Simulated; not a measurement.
# S4Mo2, B3LYP5: a self-consistent calculation at fixed positions

Program: an electronic-structure code (development build), plane waves with its own PAW datasets. The cell is a known structure type with other elements put in, at an estimated volume. It was generated, and needn't be a real material.

## Input

Lengths are in Å, energies in eV and positions fractional. Keys for the starting density, mixing and convergence are left out.

```yaml
crystal:
  lattice:
    - [1.574887, 2.727782, 0.0]
    - [-1.574887, 2.727782, 0.0]
    - [0.0, 0.0, 12.357688]
  atoms:
    - { symbol: S, position: [0.3333, 0.3334, 0.625] }
    - { symbol: S, position: [0.6666, 0.6667, 0.125] }
    - { symbol: S, position: [0.3333, 0.3334, 0.875] }
    - { symbol: S, position: [0.6667, 0.6667, 0.375] }
    - { symbol: Mo, position: [0.3333, 0.3334, 0.25] }
    - { symbol: Mo, position: [0.6666, 0.6667, 0.75] }
kpoints:
  mp_grid: { grid: [4, 4, 1], shift: [0, 0, 0] }
magnetization:
  spin_polarized: false
scf:
  occupations: { method: fermi_dirac }
hamiltonian:
  pseudopotentials: { kind: paw }
  xc: b3lyp5
basis:
  ecutwfc: 420
```

## Result

The hybrid ran on the mesh above. Its free energy and density were then corrected to a 7×7×2 mesh, by adding the change that a BLYP run showed between the two meshes.

- Free energy: -13550.9710 eV per cell, -2258.4952 eV per atom (its zero depends on the PAW datasets)
- Valence electrons: 52
- k-points at the start of the run: 10
- Spin: not polarised

Electrons near each atom are the smooth valence density's integral over a sphere (radii in Å: S 1.32, Mo 1.40). The spheres may overlap, only waves up to 11 Å⁻¹ are summed, and the values aren't ionic charges.

| Atom | Electrons |
|---|---|
| S 1 | 5.55 |
| S 2 | 5.55 |
| S 3 | 5.55 |
| S 4 | 5.55 |
| Mo 5 | 13.00 |
| Mo 6 | 13.00 |

Long-wave Fourier components of the smooth valence density, as its integral over the cell times exp(-iG·r), in electrons:

| h k l | d, Å | Re | Im |
|---|---|---|---|
| 0 0 2 | 6.179 | -23.8 | 0.00 |
| 0 0 4 | 3.089 | 4.91 | 0.00 |
| 0 1 0 | 2.728 | -11.4 | 0.00 |
| 1 0 0 | 2.728 | -11.4 | 0.00 |
| 1 1 0 | 2.728 | -11.4 | 0.00 |
| 0 1 1 | 2.664 | -6.47 | 0.00 |
| 0 1 -1 | 2.664 | 6.47 | 0.00 |
| 1 0 1 | 2.664 | -6.47 | 0.00 |
| 1 0 -1 | 2.664 | 6.47 | 0.00 |
| 1 1 1 | 2.664 | 6.47 | 0.00 |
| 1 1 -1 | 2.664 | -6.47 | 0.00 |
| 0 1 2 | 2.495 | 6.15 | 0.00 |
| 0 1 -2 | 2.495 | 6.15 | 0.00 |
| 1 0 2 | 2.495 | 6.15 | 0.00 |

This state isn't known to be the ground state.
